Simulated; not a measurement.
# RbZn4As3, r2SCAN: a self-consistent calculation at fixed positions

Program: an electronic-structure code (development build), plane waves with its own PAW datasets. The cell is a known structure type with other elements put in, at an estimated volume. It was generated, and needn't be a real material.

## Input

Lengths are in Å, energies in eV and positions fractional. Keys for the starting density, mixing and convergence are left out.

```yaml
crystal:
  lattice:
    - [4.14297, 0.0, 0.0]
    - [0.0, 4.14297, 0.0]
    - [0.0, 0.0, 10.48011]
  atoms:
    - { symbol: Rb, position: [0.0, 0.0, 0.5] }
    - { symbol: Zn, position: [0.0, 0.5, 0.15487] }
    - { symbol: Zn, position: [0.5, 0.0, 0.15487] }
    - { symbol: Zn, position: [0.0, 0.5, 0.84513] }
    - { symbol: Zn, position: [0.5, 0.0, 0.84513] }
    - { symbol: As, position: [0.5, 0.5, 0.28373] }
    - { symbol: As, position: [0.5, 0.5, 0.71627] }
    - { symbol: As, position: [0.0, 0.0, 0.0] }
kpoints:
  mp_grid: { grid: [4, 4, 2], shift: [0.0, 0.0, 0.5] }
magnetization:
  spin_polarized: false
scf:
  occupations: { method: fermi_dirac }
  lower_state_search: "off"
hamiltonian:
  pseudopotentials: { kind: paw }
  xc: r2scan
basis:
  ecutwfc: 500
```

## Result

- Free energy: -31177.3741 eV per cell, -3897.1718 eV per atom (its zero depends on the PAW datasets)
- Energy extrapolated to zero smearing: -31177.3627 eV per cell
- Valence electrons: 102
- k-points at the start of the run: 6
- Spin: not polarised

Electrons near each atom are the smooth valence density's integral over a sphere (radii in Å: Rb 1.40, Zn 1.40, As 1.40). The spheres may overlap, only waves up to 11 Å⁻¹ are summed, and the values aren't ionic charges.

| Atom | Electrons |
|---|---|
| Rb 1 | 7.48 |
| Zn 2 | 11.32 |
| Zn 3 | 11.32 |
| Zn 4 | 11.32 |
| Zn 5 | 11.32 |
| As 6 | 14.25 |
| As 7 | 14.25 |
| As 8 | 14.40 |

Long-wave Fourier components of the smooth valence density, as its integral over the cell times exp(-iG·r), in electrons:

| h k l | d, Å | Re | Im |
|---|---|---|---|
| 0 0 1 | 10.480 | 26.1 | 0.00 |
| 0 0 2 | 5.240 | -19.5 | 0.00 |
| 0 1 0 | 4.143 | -6.47 | 0.00 |
| 1 0 0 | 4.143 | -6.47 | 0.00 |
| 0 1 1 | 3.853 | 11.2 | 0.00 |
| 0 1 -1 | 3.853 | 11.2 | 0.00 |
| 1 0 1 | 3.853 | 11.2 | 0.00 |
| 1 0 -1 | 3.853 | 11.2 | 0.00 |
| 0 0 3 | 3.493 | -16.1 | 0.00 |
| 0 1 2 | 3.250 | 34.6 | 0.00 |
| 0 1 -2 | 3.250 | 34.6 | 0.00 |
| 1 0 2 | 3.250 | 34.6 | 0.00 |
| 1 0 -2 | 3.250 | 34.6 | 0.00 |
| 1 1 0 | 2.929 | 0.67 | 0.00 |

This state isn't known to be the ground state.
